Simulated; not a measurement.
# SbO6MgSr2, PBEsol: a self-consistent calculation at fixed positions

Program: an electronic-structure code (development build), plane waves with its own PAW datasets. The cell is a known structure type with other elements put in, then strained and with its atoms displaced. It was generated, and needn't be a real material.

## Input

Lengths are in Å, energies in eV and positions fractional. Keys for the starting density, mixing and convergence are left out.

```yaml
crystal:
  lattice:
    - [0.000377, 5.789345, -0.000553]
    - [5.790005, 0.000377, 0.000806]
    - [2.894617, 2.895254, -4.116259]
  atoms:
    - { symbol: Sb, position: [0.994121, 0.024975, 0.994368] }
    - { symbol: O, position: [0.261151, 0.264418, 0.001995] }
    - { symbol: O, position: [0.264654, 0.746021, 0.0207] }
    - { symbol: O, position: [0.754759, 0.783677, 0.985399] }
    - { symbol: O, position: [0.74834, 0.240432, 0.98745] }
    - { symbol: Mg, position: [0.499764, 0.497671, 0.961219] }
    - { symbol: O, position: [0.207503, 0.28463, 0.528691] }
    - { symbol: O, position: [0.796887, 0.734837, 0.512007] }
    - { symbol: Sr, position: [0.715159, 0.19765, 0.542029] }
    - { symbol: Sr, position: [0.240013, 0.718732, 0.496419] }
kpoints:
  mp_grid: { grid: [4, 4, 5], shift: [0.5, 0.5, 0.5] }
magnetization:
  spin_polarized: false
scf:
  occupations: { method: fermi_dirac, width: 0.0744 }
  lower_state_search: "off"
hamiltonian:
  pseudopotentials: { kind: paw }
  xc: pbesol
basis:
  ecutwfc: 420
```

## Result

- Free energy: -18675.3464 eV per cell, -1867.5346 eV per atom (its zero depends on the PAW datasets)
- Energy extrapolated to zero smearing: -18675.2891 eV per cell
- Valence electrons: 81
- k-points at the start of the run: 40
- Spin: not polarised

Electrons near each atom are the smooth valence density's integral over a sphere (radii in Å: Sb 1.40, O 0.95, Mg 1.40, Sr 1.40). The spheres may overlap, only waves up to 11 Å⁻¹ are summed, and the values aren't ionic charges.

| Atom | Electrons |
|---|---|
| Sb 1 | 13.80 |
| O 2 | 5.67 |
| O 3 | 5.55 |
| O 4 | 5.60 |
| O 5 | 5.70 |
| Mg 6 | 10.22 |
| O 7 | 5.67 |
| O 8 | 5.62 |
| Sr 9 | 7.99 |
| Sr 10 | 8.05 |

Long-wave Fourier components of the smooth valence density, as its integral over the cell times exp(-iG·r), in electrons:

| h k l | d, Å | Re | Im |
|---|---|---|---|
| 0 1 0 | 4.737 | 3.00 | -1.65 |
| 1 0 1 | 4.736 | -2.53 | -0.76 |
| 0 1 1 | 4.735 | 8.06 | -3.83 |
| 1 0 0 | 4.735 | 4.32 | 0.20 |
| 0 0 1 | 4.116 | 16.6 | 5.32 |
| 1 1 1 | 4.094 | 16.5 | -3.02 |
| 1 -1 0 | 4.094 | 15.5 | 5.86 |
| 1 -1 1 | 2.903 | 15.4 | 4.27 |
| 1 1 0 | 2.903 | 14.9 | 5.02 |
| 1 1 2 | 2.903 | 14.7 | 8.00 |
| 1 -1 -1 | 2.902 | 16.3 | -0.78 |
| 0 2 1 | 2.895 | 13.8 | 2.82 |
| 2 0 1 | 2.895 | 14.2 | 4.35 |
| 0 1 -1 | 2.480 | 0.59 | -0.70 |

This state isn't known to be the ground state.
